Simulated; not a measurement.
# Te7Au2Ag2Br, PBE with spin-orbit coupling: a self-consistent calculation at fixed positions

Program: an electronic-structure code (development build), plane waves with its own PAW datasets. The cell is a crystal's, with a point defect. It was generated, and needn't be a real material.

## Input

Lengths are in Å, energies in eV and positions fractional. Keys for the starting density, mixing and convergence are left out.

```yaml
crystal:
  lattice:
    - [-3.217309, 0.061831, 8.054105]
    - [-0.00747, 4.515946, 0.030694]
    - [-9.162182, 0.014906, 0.074787]
  atoms:
    - { symbol: Te, position: [0.00985, 0.028002, 0.704942] }
    - { symbol: Te, position: [0.494257, 0.01779, 0.802972] }
    - { symbol: Te, position: [0.013622, 0.971186, 0.288391] }
    - { symbol: Te, position: [0.501945, 0.96927, 0.186444] }
    - { symbol: Au, position: [0.003201, 0.03163, 0.997955] }
    - { symbol: Au, position: [0.499556, 0.009721, 0.495401] }
    - { symbol: Ag, position: [0.232556, 0.428948, 0.246177] }
    - { symbol: Ag, position: [0.736798, 0.546608, 0.748602] }
    - { symbol: Te, position: [0.234405, 0.436052, 0.950273] }
    - { symbol: Te, position: [0.25451, 0.430091, 0.541953] }
    - { symbol: Te, position: [0.761927, 0.540528, 0.039142] }
    - { symbol: Br, position: [0.743155, 0.569549, 0.448098] }
kpoints:
  mp_grid: { grid: [3, 4, 2], shift: [0.0, 0.0, 0.5] }
magnetization:
  noncollinear: true
  spin_orbit: true
scf:
  occupations: { method: fermi_dirac, width: 0.1364 }
hamiltonian:
  pseudopotentials: { kind: paw_fr }
  xc: pbe
total_charge: 2
basis:
  ecutwfc: 420
```

## Result

- Free energy: -93242.6023 eV per cell, -7770.2169 eV per atom (its zero depends on the PAW datasets)
- Energy extrapolated to zero smearing: -93242.4281 eV per cell
- Valence electrons: 193
- k-points at the start of the run: 12
- Spin: spinor wavefunctions, with every site's spin moment under 0.01 μB

Electrons near each atom are the smooth valence density's integral over a sphere (radii in Å: Te 1.40, Au 1.40, Ag 1.40, Br 1.40). The spheres may overlap, only waves up to 11 Å⁻¹ are summed, and the values aren't ionic charges.

| Atom | Electrons |
|---|---|
| Te 1 | 13.96 |
| Te 2 | 13.94 |
| Te 3 | 13.90 |
| Te 4 | 13.89 |
| Au 5 | 17.82 |
| Au 6 | 17.66 |
| Ag 7 | 18.01 |
| Ag 8 | 17.90 |
| Te 9 | 13.96 |
| Te 10 | 13.93 |
| Te 11 | 13.90 |
| Br 12 | 5.92 |

Long-wave Fourier components of the smooth valence density, as its integral over the cell times exp(-iG·r), in electrons:

| h k l | d, Å | Re | Im |
|---|---|---|---|
| 0 0 1 | 8.481 | 11.3 | 2.69 |
| 1 0 0 | 8.027 | 2.21 | -11.2 |
| 1 0 1 | 7.392 | -1.01 | 5.03 |
| 1 0 -1 | 4.966 | 38.2 | 10.2 |
| 1 0 2 | 4.522 | 1.78 | -4.46 |
| 0 1 0 | 4.516 | 10.7 | -10.0 |
| 2 0 1 | 4.314 | -6.27 | -3.04 |
| 0 0 2 | 4.240 | -5.49 | -3.72 |
| 2 0 0 | 4.013 | 6.66 | -9.22 |
| 0 1 -1 | 3.989 | -5.72 | 2.74 |
| 0 1 1 | 3.982 | -5.04 | -2.78 |
| 1 1 0 | 3.959 | -26.5 | -1.17 |
| 1 -1 0 | 3.913 | 22.2 | 6.81 |
| 1 1 1 | 3.872 | 29.1 | -7.73 |

This state isn't known to be the ground state.
